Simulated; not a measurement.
# Ni4Ho2, a composed functional: a self-consistent calculation at fixed positions

Program: an electronic-structure code (development build), plane waves with its own PAW datasets. The cell is a known structure type with other elements put in, at an estimated volume. It was generated, and needn't be a real material.

## Input

Lengths are in Å, energies in eV and positions fractional. Keys for the starting density, mixing and convergence are left out.

```yaml
crystal:
  lattice:
    - [0.0, 3.559332, 3.559332]
    - [3.559332, 0.0, 3.559332]
    - [3.559332, 3.559332, 0.0]
  atoms:
    - { symbol: Ni, position: [0.625, 0.625, 0.625] }
    - { symbol: Ni, position: [0.125, 0.625, 0.625] }
    - { symbol: Ni, position: [0.625, 0.625, 0.125] }
    - { symbol: Ni, position: [0.625, 0.125, 0.625] }
    - { symbol: Ho, position: [0.0, 0.0, 0.0] }
    - { symbol: Ho, position: [0.25, 0.25, 0.25] }
kpoints:
  mp_grid: { grid: [5, 5, 5], shift: [0.0, 0.0, 0.0] }
magnetization:
  spin_polarized: false
scf:
  occupations: { method: fermi_dirac }
  lower_state_search: standard
hamiltonian:
  pseudopotentials: { kind: paw }
  xc: { exchange: r2scan, correlation: pbe }
basis:
  ecutwfc: 500
```

## Result

- Free energy: -46032.6736 eV per cell, -7672.1123 eV per atom (its zero depends on the PAW datasets)
- Energy extrapolated to zero smearing: -46032.2578 eV per cell
- Valence electrons: 114
- k-points at the start of the run: 63 (the crystal's symmetry wasn't imposed)
- Spin: not polarised

Electrons near each atom are the smooth valence density's integral over a sphere (radii in Å: Ni 1.38, Ho 1.40). The spheres may overlap, only waves up to 11 Å⁻¹ are summed, and the values aren't ionic charges.

| Atom | Electrons |
|---|---|
| Ni 1 | 17.85 |
| Ni 2 | 17.85 |
| Ni 3 | 17.85 |
| Ni 4 | 17.85 |
| Ho 5 | 19.06 |
| Ho 6 | 19.06 |

Long-wave Fourier components of the smooth valence density, as its integral over the cell times exp(-iG·r), in electrons:

| h k l | d, Å | Re | Im |
|---|---|---|---|
| 0 0 1 | 4.110 | -5.64 | 5.64 |
| 0 1 0 | 4.110 | -5.65 | 5.65 |
| 1 0 0 | 4.110 | -5.64 | 5.64 |
| 1 1 1 | 4.110 | -5.64 | -5.64 |
| 0 1 -1 | 2.517 | 23.6 | 0.00 |
| 1 0 -1 | 2.517 | 23.6 | 0.00 |
| 1 1 2 | 2.517 | 23.6 | 0.00 |
| 1 2 1 | 2.517 | 23.6 | 0.00 |
| 1 -1 0 | 2.517 | 23.6 | 0.00 |
| 2 1 1 | 2.517 | 23.6 | 0.00 |
| 0 1 2 | 2.146 | 25.8 | 25.8 |
| 0 2 1 | 2.146 | 25.8 | 25.8 |
| 1 0 2 | 2.146 | 25.8 | 25.8 |
| 1 1 -1 | 2.146 | 25.8 | -25.8 |

This state isn't known to be the ground state.
